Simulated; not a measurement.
# SeTb, PBE: a self-consistent calculation at fixed positions

Program: an electronic-structure code (development build), plane waves with its own PAW datasets. The cell is a known structure type with other elements put in, at an estimated volume. It was generated, and needn't be a real material.

## Input

Lengths are in Å, energies in eV and positions fractional. Keys for the starting density, mixing and convergence are left out.

```yaml
crystal:
  lattice:
    - [0.0, 2.865074, 2.865074]
    - [2.865074, 0.0, 2.865074]
    - [2.865074, 2.865074, 0.0]
  atoms:
    - { symbol: Se, position: [0.0, 0.0, 0.0] }
    - { symbol: Tb, position: [0.5, 0.5, 0.5] }
kpoints:
  mp_grid: { grid: [5, 5, 5], shift: [0.0, 0.0, 0.0] }
magnetization:
  spin_polarized: false
scf:
  occupations: { method: fermi_dirac }
  lower_state_search: "off"
hamiltonian:
  pseudopotentials: { kind: paw }
  xc: pbe
basis:
  ecutwfc: 420
```

## Result

- Free energy: -15411.8177 eV per cell, -7705.9088 eV per atom (its zero depends on the PAW datasets)
- Energy extrapolated to zero smearing: -15411.4183 eV per cell
- Valence electrons: 35
- k-points at the start of the run: 10
- Spin: not polarised

Electrons near each atom are the smooth valence density's integral over a sphere (radii in Å: Se 1.40, Tb 1.40). The spheres may overlap, only waves up to 11 Å⁻¹ are summed, and the values aren't ionic charges.

| Atom | Electrons |
|---|---|
| Se 1 | 15.25 |
| Tb 2 | 16.92 |

Long-wave Fourier components of the smooth valence density, as its integral over the cell times exp(-iG·r), in electrons:

| h k l | d, Å | Re | Im |
|---|---|---|---|
| 0 0 1 | 3.308 | -0.91 | 0.00 |
| 0 1 0 | 3.308 | -0.91 | 0.00 |
| 1 0 0 | 3.308 | -0.91 | 0.00 |
| 1 1 1 | 3.308 | -0.91 | 0.00 |
| 0 1 1 | 2.865 | 21.9 | 0.00 |
| 1 0 1 | 2.865 | 21.9 | 0.00 |
| 1 1 0 | 2.865 | 21.9 | 0.00 |
| 0 1 -1 | 2.026 | 15.7 | 0.00 |
| 1 0 -1 | 2.026 | 15.7 | 0.00 |
| 1 1 2 | 2.026 | 15.7 | 0.00 |
| 1 2 1 | 2.026 | 15.7 | 0.00 |
| 1 -1 0 | 2.026 | 15.7 | 0.00 |
| 2 1 1 | 2.026 | 15.7 | 0.00 |
| 1 1 -1 | 1.728 | 0.39 | 0.00 |

This state isn't known to be the ground state.
